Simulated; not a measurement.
# K8P6, PBE: a self-consistent calculation at fixed positions

Program: an electronic-structure code (development build), plane waves with its own PAW datasets. The cell is strained, with displaced atoms. It was generated, and needn't be a real material.

## Input

Lengths are in Å, energies in eV and positions fractional. Keys for the starting density, mixing and convergence are left out.

```yaml
crystal:
  lattice:
    - [4.973442, 0.040047, -0.113697]
    - [2.442316, -5.541062, -0.23389]
    - [0.333006, -0.467643, -14.738266]
  atoms:
    - { symbol: K, position: [0.476011, 0.045888, 0.752352] }
    - { symbol: K, position: [0.524365, 0.964197, 0.251921] }
    - { symbol: K, position: [0.197417, 0.61321, 0.610152] }
    - { symbol: K, position: [0.811, 0.380345, 0.110765] }
    - { symbol: K, position: [0.810864, 0.3904, 0.385468] }
    - { symbol: K, position: [0.194559, 0.615655, 0.890243] }
    - { symbol: P, position: [0.880034, 0.233651, 0.876268] }
    - { symbol: P, position: [0.119014, 0.769044, 0.374593] }
    - { symbol: P, position: [0.11836, 0.769237, 0.122708] }
    - { symbol: P, position: [0.88276, 0.227554, 0.623068] }
    - { symbol: K, position: [0.4964, 0.993957, 0.502472] }
    - { symbol: K, position: [0.507796, 0.987241, 0.999903] }
    - { symbol: P, position: [0.78184, 0.42829, 0.74996] }
    - { symbol: P, position: [0.21109, 0.56592, 0.250994] }
kpoints:
  mp_grid: { grid: [4, 3, 2], shift: [0.5, 0.5, 0.5] }
magnetization:
  spin_polarized: false
scf:
  occupations: { method: gaussian, width: 0.0381 }
  lower_state_search: "off"
hamiltonian:
  pseudopotentials: { kind: paw }
  xc: pbe
basis:
  ecutwfc: 420
```

## Result

- Free energy: -16841.7019 eV per cell, -1202.9787 eV per atom (its zero depends on the PAW datasets)
- Energy extrapolated to zero smearing: -16841.7019 eV per cell
- Valence electrons: 102
- k-points at the start of the run: 12
- Spin: not polarised

Electrons near each atom are the smooth valence density's integral over a sphere (radii in Å: K 1.40, P 1.39). The spheres may overlap, only waves up to 11 Å⁻¹ are summed, and the values aren't ionic charges.

| Atom | Electrons |
|---|---|
| K 1 | 7.89 |
| K 2 | 7.88 |
| K 3 | 7.86 |
| K 4 | 7.85 |
| K 5 | 7.87 |
| K 6 | 7.86 |
| P 7 | 4.59 |
| P 8 | 4.48 |
| P 9 | 4.54 |
| P 10 | 4.45 |
| K 11 | 7.84 |
| K 12 | 7.86 |
| P 13 | 4.71 |
| P 14 | 4.70 |

Long-wave Fourier components of the smooth valence density, as its integral over the cell times exp(-iG·r), in electrons:

| h k l | d, Å | Re | Im |
|---|---|---|---|
| 0 0 1 | 14.704 | 0.16 | -0.11 |
| 0 0 2 | 7.352 | -2.97 | 0.28 |
| 0 1 0 | 5.552 | 1.64 | 0.28 |
| 0 1 1 | 5.308 | 5.39 | 0.22 |
| 0 1 -1 | 5.088 | -4.80 | -0.16 |
| 0 0 3 | 4.901 | 0.66 | 0.76 |
| 0 1 2 | 4.574 | 2.46 | 1.27 |
| 1 0 0 | 4.567 | -5.61 | 0.01 |
| 1 1 0 | 4.505 | -5.50 | -0.30 |
| 1 1 1 | 4.392 | -4.84 | 0.68 |
| 1 0 1 | 4.381 | 5.57 | -0.09 |
| 1 0 -1 | 4.341 | -5.40 | 1.23 |
| 0 1 -2 | 4.300 | 2.78 | 1.75 |
| 1 1 -1 | 4.228 | 5.58 | -0.24 |

This state isn't known to be the ground state.
